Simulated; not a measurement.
# TaSe2Pb, a composed functional: a self-consistent calculation at fixed positions

Program: an electronic-structure code (development build), plane waves with its own PAW datasets. The cell matches entry 1537921 of the Crystallography Open Database, at 1.020 times its volume per atom.

## Input

Lengths are in Å, energies in eV and positions fractional. Keys for the starting density, mixing and convergence are left out.

```yaml
crystal:
  lattice:
    - [3.46245, 0.0, 0.0]
    - [-1.731225, 2.998572, 0.0]
    - [0.0, 0.0, 9.411019]
  atoms:
    - { symbol: Ta, position: [0.3333, 0.6667, 0.5] }
    - { symbol: Se, position: [0.0, 0.0, 0.31] }
    - { symbol: Se, position: [0.0, 0.0, 0.69] }
    - { symbol: Pb, position: [0.0, 0.0, 0.0] }
kpoints:
  mp_grid: { grid: [6, 6, 2], shift: [0.0, 0.0, 0.5] }
magnetization:
  spin_polarized: false
scf:
  occupations: { method: fermi_dirac }
  lower_state_search: "off"
hamiltonian:
  pseudopotentials: { kind: paw }
  xc: { exchange: r2scan, correlation: pbesol }
basis:
  ecutwfc: 500
```

## Result

- Free energy: -32863.0307 eV per cell, -8215.7577 eV per atom (its zero depends on the PAW datasets)
- Energy extrapolated to zero smearing: -32862.9960 eV per cell
- Valence electrons: 59
- k-points at the start of the run: 13
- Spin: not polarised

Electrons near each atom are the smooth valence density's integral over a sphere (radii in Å: Ta 1.40, Se 1.40, Pb 1.40). The spheres may overlap, only waves up to 11 Å⁻¹ are summed, and the values aren't ionic charges.

| Atom | Electrons |
|---|---|
| Ta 1 | 11.01 |
| Se 2 | 15.20 |
| Se 3 | 15.20 |
| Pb 4 | 11.90 |

Long-wave Fourier components of the smooth valence density, as its integral over the cell times exp(-iG·r), in electrons:

| h k l | d, Å | Re | Im |
|---|---|---|---|
| 0 0 1 | 9.411 | -10.3 | 0.00 |
| 0 0 2 | 4.705 | 0.32 | 0.00 |
| 0 0 3 | 3.137 | 21.5 | 0.00 |
| 0 1 0 | 2.999 | 26.0 | 5.63 |
| 1 0 0 | 2.999 | 26.0 | -5.63 |
| 1 -1 0 | 2.999 | 26.0 | 5.63 |
| 0 1 1 | 2.857 | 2.36 | -5.28 |
| 0 1 -1 | 2.857 | 2.36 | -5.28 |
| 1 0 1 | 2.857 | 2.36 | 5.28 |
| 1 0 -1 | 2.857 | 2.36 | 5.28 |
| 1 -1 1 | 2.857 | 2.36 | -5.28 |
| 1 -1 -1 | 2.857 | 2.36 | -5.28 |
| 0 1 2 | 2.529 | -10.5 | 4.44 |
| 0 1 -2 | 2.529 | -10.5 | 4.44 |

This state isn't known to be the ground state.
